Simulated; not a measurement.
# P2Cu2Hf2, LDA: a self-consistent calculation at fixed positions

Program: an electronic-structure code (development build), plane waves with its own PAW datasets. The cell is strained, with displaced atoms. It was generated, and needn't be a real material.

## Input

Lengths are in Å, energies in eV and positions fractional. Keys for the starting density, mixing and convergence are left out.

```yaml
crystal:
  lattice:
    - [5.533752, 2.994257, -0.112474]
    - [-1.999552, 3.262669, -0.013546]
    - [1.686895, 3.056795, 6.09021]
  atoms:
    - { symbol: P, position: [0.052011, 0.38872, 0.243336] }
    - { symbol: P, position: [0.553974, 0.870592, 0.233709] }
    - { symbol: Cu, position: [0.333909, 0.684395, 0.634133], spin: 1, spin_axis: [-0.65671, -0.0883, 0.74896] }
    - { symbol: Cu, position: [0.849943, 0.199371, 0.640197], spin: 1, spin_axis: [-0.26032, 0.94894, -0.17819] }
    - { symbol: Hf, position: [0.990535, 0.993088, 0.997916] }
    - { symbol: Hf, position: [0.488219, 0.499476, 0.007598] }
kpoints:
  mp_grid: { grid: [3, 5, 3], shift: [0.5, 0.0, 0.5] }
magnetization:
  noncollinear: true
  spin_orbit: false
scf:
  occupations: { method: fermi_dirac }
hamiltonian:
  pseudopotentials: { kind: paw }
  xc: lda
basis:
  ecutwfc: 420
```

## Result

- Free energy: -45515.1386 eV per cell, -7585.8564 eV per atom (its zero depends on the PAW datasets)
- Energy extrapolated to zero smearing: -45515.1064 eV per cell
- Valence electrons: 100
- k-points at the start of the run: 23
- Spin: spinor wavefunctions, with every site's spin moment under 0.01 μB

Electrons near each atom are the smooth valence density's integral over a sphere (radii in Å: P 1.39, Cu 1.40, Hf 1.40). The spheres may overlap, only waves up to 11 Å⁻¹ are summed, and the values aren't ionic charges.

| Atom | Electrons |
|---|---|
| P 1 | 4.54 |
| P 2 | 4.61 |
| Cu 3 | 18.18 |
| Cu 4 | 18.20 |
| Hf 5 | 23.82 |
| Hf 6 | 23.89 |

Long-wave Fourier components of the smooth valence density, as its integral over the cell times exp(-iG·r), in electrons:

| h k l | d, Å | Re | Im |
|---|---|---|---|
| 0 0 1 | 6.150 | 23.8 | 18.0 |
| 1 0 0 | 5.675 | 1.51 | -1.24 |
| 1 0 1 | 5.515 | -0.55 | 3.49 |
| 0 1 0 | 3.658 | -1.60 | 0.48 |
| 0 1 1 | 3.640 | 2.11 | 1.31 |
| 1 0 -1 | 3.490 | -0.97 | -1.65 |
| 1 0 2 | 3.379 | -1.86 | 0.26 |
| 1 -1 0 | 3.345 | 17.0 | 30.3 |
| 1 1 1 | 3.189 | 19.7 | 32.3 |
| 2 0 1 | 3.140 | 20.4 | -25.7 |
| 0 0 2 | 3.075 | 26.8 | -31.1 |
| 1 -1 -1 | 2.953 | 59.8 | -1.27 |
| 1 -1 1 | 2.925 | 30.2 | -25.2 |
| 1 1 0 | 2.860 | 58.1 | -3.96 |

This state isn't known to be the ground state.
